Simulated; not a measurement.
# ZrB, r2SCAN: a self-consistent calculation at fixed positions

Program: an electronic-structure code (development build), plane waves with its own PAW datasets. The cell is a known structure type with other elements put in, then strained and with its atoms displaced. It was generated, and needn't be a real material.

## Input

Lengths are in Å, energies in eV and positions fractional. Keys for the starting density, mixing and convergence are left out.

```yaml
crystal:
  lattice:
    - [-0.004631, 2.246988, 2.227141]
    - [2.228387, 0.003377, 2.219134]
    - [2.229004, 2.239598, 0.002759]
  atoms:
    - { symbol: Zr, position: [0.498023, 0.473203, 0.548739] }
    - { symbol: B, position: [0.99863, 0.997656, 0.037589] }
kpoints:
  mp_grid: { grid: [7, 7, 7], shift: [0.0, 0.5, 0.5] }
magnetization:
  spin_polarized: false
scf:
  occupations: { method: fermi_dirac }
  lower_state_search: "off"
hamiltonian:
  pseudopotentials: { kind: paw }
  xc: r2scan
basis:
  ecutwfc: 500
```

## Result

- Free energy: -4350.9642 eV per cell, -2175.4821 eV per atom (its zero depends on the PAW datasets)
- Energy extrapolated to zero smearing: -4350.9481 eV per cell
- Valence electrons: 15
- k-points at the start of the run: 172
- Spin: not polarised

Electrons near each atom are the smooth valence density's integral over a sphere (radii in Å: Zr 1.40, B 1.15). The spheres may overlap, only waves up to 11 Å⁻¹ are summed, and the values aren't ionic charges.

| Atom | Electrons |
|---|---|
| Zr 1 | 10.87 |
| B 2 | 3.33 |

Long-wave Fourier components of the smooth valence density, as its integral over the cell times exp(-iG·r), in electrons:

| h k l | d, Å | Re | Im |
|---|---|---|---|
| 1 0 0 | 2.584 | -3.81 | -0.05 |
| 1 1 1 | 2.577 | -3.78 | 0.37 |
| 0 0 1 | 2.573 | -3.59 | 1.22 |
| 0 1 0 | 2.572 | -3.72 | -0.82 |
| 1 0 1 | 2.242 | 4.53 | -1.30 |
| 0 1 1 | 2.231 | 4.61 | -0.72 |
| 1 1 0 | 2.222 | 4.57 | 0.68 |
| 1 -1 0 | 1.583 | 1.82 | -0.27 |
| 2 1 1 | 1.582 | 1.81 | -0.22 |
| 1 1 2 | 1.580 | 1.66 | -0.77 |
| 1 0 -1 | 1.576 | 1.72 | 0.56 |
| 0 1 -1 | 1.574 | 1.61 | 0.80 |
| 1 2 1 | 1.572 | 1.79 | 0.05 |
| 2 0 1 | 1.353 | -0.89 | 0.26 |

This state isn't known to be the ground state.
